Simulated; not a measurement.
# Dy2Si4, PBE: a self-consistent calculation at fixed positions

Program: an electronic-structure code (development build), plane waves with its own PAW datasets. The cell is a known structure type with other elements put in, at an estimated volume. It was generated, and needn't be a real material.

## Input

Lengths are in Å, energies in eV and positions fractional. Keys for the starting density, mixing and convergence are left out.

```yaml
crystal:
  lattice:
    - [4.05972346, 0.0, 0.0]
    - [-2.02986123, 3.51582811, 0.0]
    - [0.0, 0.0, 7.95409743]
  atoms:
    - { symbol: Dy, position: [0.0, 0.0, 0.0], spin: 5.0 }
    - { symbol: Dy, position: [0.0, 0.0, 0.5], spin: 5.0 }
    - { symbol: Si, position: [0.3333, 0.6667, 0.25], spin: 0.0 }
    - { symbol: Si, position: [0.3333, 0.6667, 0.75], spin: 0.0 }
    - { symbol: Si, position: [0.6666, 0.3333, 0.25], spin: 0.0 }
    - { symbol: Si, position: [0.6666, 0.3333, 0.75], spin: 0.0 }
kpoints:
  mp_grid: { grid: [5, 5, 3], shift: [0.0, 0.0, 0.0] }
magnetization:
  spin_polarized: true
scf:
  occupations: { method: fermi_dirac }
hamiltonian:
  pseudopotentials: { kind: paw }
  xc: pbe
basis:
  ecutwfc: 420
```

## Result

- Free energy: -23757.4901 eV per cell, -3959.5817 eV per atom (its zero depends on the PAW datasets)
- Energy extrapolated to zero smearing: -23757.3443 eV per cell
- Valence electrons: 56
- k-points at the start of the run: 38 (the crystal's symmetry wasn't imposed)
- Spin: collinear
- Total spin moment of the cell: about 9.1 μB

Electrons near each atom are the smooth valence density's integral over a sphere (radii in Å: Dy 1.40, Si 1.40). The spheres may overlap, only waves up to 11 Å⁻¹ are summed, and the values aren't ionic charges. The spin moments are the program's own, from other spheres that don't overlap.

| Atom | Electrons | Spin moment, μB |
|---|---|---|
| Dy 1 | 17.88 | 4.62 |
| Dy 2 | 17.88 | 4.62 |
| Si 3 | 3.62 | -0.02 |
| Si 4 | 3.62 | -0.02 |
| Si 5 | 3.62 | -0.02 |
| Si 6 | 3.62 | -0.02 |

Long-wave Fourier components of the smooth valence density, as the integral over the cell of the density times exp(-iG·r), in electrons:

| h k l | d, Å | Re | Im |
|---|---|---|---|
| 0 0 2 | 3.977 | 22.1 | 0.00 |
| 0 1 0 | 3.516 | 24.7 | 0.00 |
| 1 0 0 | 3.516 | 24.7 | 0.00 |
| 1 -1 0 | 3.516 | 24.7 | 0.00 |
| 0 1 2 | 2.634 | 24.0 | 0.00 |
| 0 1 -2 | 2.634 | 24.0 | 0.00 |
| 1 0 2 | 2.634 | 24.0 | 0.00 |
| 1 0 -2 | 2.634 | 24.0 | 0.00 |
| 1 -1 2 | 2.634 | 24.0 | 0.00 |
| 1 -1 -2 | 2.634 | 24.0 | 0.00 |
| 1 1 0 | 2.030 | 17.7 | 0.00 |
| 1 -2 0 | 2.030 | 17.7 | 0.00 |
| 2 -1 0 | 2.030 | 17.7 | 0.00 |
| 0 0 4 | 1.988 | 17.1 | 0.00 |

This state isn't known to be the ground state. An open f shell has many self-consistent states, and a run often ends in a higher one.
